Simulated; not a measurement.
# Cs4H4, PBE: a self-consistent calculation at fixed positions

Program: an electronic-structure code (development build), plane waves with its own PAW datasets. The cell is a slab in vacuum. It was generated, and needn't be a real material.

## Input

Lengths are in Å, energies in eV and positions fractional. Keys for the starting density, mixing and convergence are left out.

```yaml
crystal:
  lattice:
    - [4.38056, 0.0, 0.0]
    - [-2.306474, 3.983869, 0.0]
    - [0.0, 0.0, 25.904153]
  atoms:
    - { symbol: Cs, position: [0.976892, 0.131242, 0.03432] }
    - { symbol: Cs, position: [0.619911, 0.550319, 0.184111] }
    - { symbol: Cs, position: [0.373055, 0.825529, 0.321536] }
    - { symbol: Cs, position: [0.993544, 0.171007, 0.445534] }
    - { symbol: H, position: [0.265011, 0.755888, 0.108753] }
    - { symbol: H, position: [0.908619, 0.145373, 0.245758] }
    - { symbol: H, position: [0.670734, 0.593586, 0.386138] }
    - { symbol: H, position: [0.324885, 0.883277, 0.522759] }
kpoints:
  mp_grid: { grid: [5, 5, 1], shift: [0.5, 0.0, 0.0] }
magnetization:
  spin_polarized: false
scf:
  occupations: { method: fermi_dirac }
  lower_state_search: "off"
hamiltonian:
  pseudopotentials: { kind: paw }
  xc: pbe
basis:
  ecutwfc: 420
```

## Result

- Free energy: -22745.6800 eV per cell, -2843.2100 eV per atom (its zero depends on the PAW datasets)
- Energy extrapolated to zero smearing: -22745.6199 eV per cell
- Valence electrons: 40
- k-points at the start of the run: 13
- Spin: not polarised

Electrons near each atom are the smooth valence density's integral over a sphere (radii in Å: Cs 1.40, H 0.66). The spheres may overlap, only waves up to 11 Å⁻¹ are summed, and the values aren't ionic charges.

| Atom | Electrons |
|---|---|
| Cs 1 | 6.67 |
| Cs 2 | 6.69 |
| Cs 3 | 6.70 |
| Cs 4 | 6.69 |
| H 5 | 0.59 |
| H 6 | 0.60 |
| H 7 | 0.62 |
| H 8 | 0.52 |

Long-wave Fourier components of the smooth valence density, as its integral over the cell times exp(-iG·r), in electrons:

| h k l | d, Å | Re | Im |
|---|---|---|---|
| 0 0 1 | 25.904 | -1.02 | -23.0 |
| 0 0 2 | 12.952 | 3.47 | 1.71 |
| 0 0 3 | 8.635 | 1.35 | -7.27 |
| 0 0 4 | 6.476 | 3.50 | 1.01 |
| 0 0 5 | 5.181 | 3.58 | -4.21 |
| 0 0 6 | 4.317 | 6.10 | -2.34 |
| 0 1 0 | 3.984 | 3.51 | -0.49 |
| 0 1 1 | 3.938 | 1.35 | -0.18 |
| 0 1 -1 | 3.938 | -4.67 | -1.63 |
| 1 -1 0 | 3.885 | 3.38 | 7.40 |
| 1 -1 1 | 3.842 | 5.77 | -1.96 |
| 1 -1 -1 | 3.842 | 1.09 | 0.44 |
| 0 1 2 | 3.808 | 5.44 | -3.94 |
| 0 1 -2 | 3.808 | 6.19 | -11.2 |

This state isn't known to be the ground state.
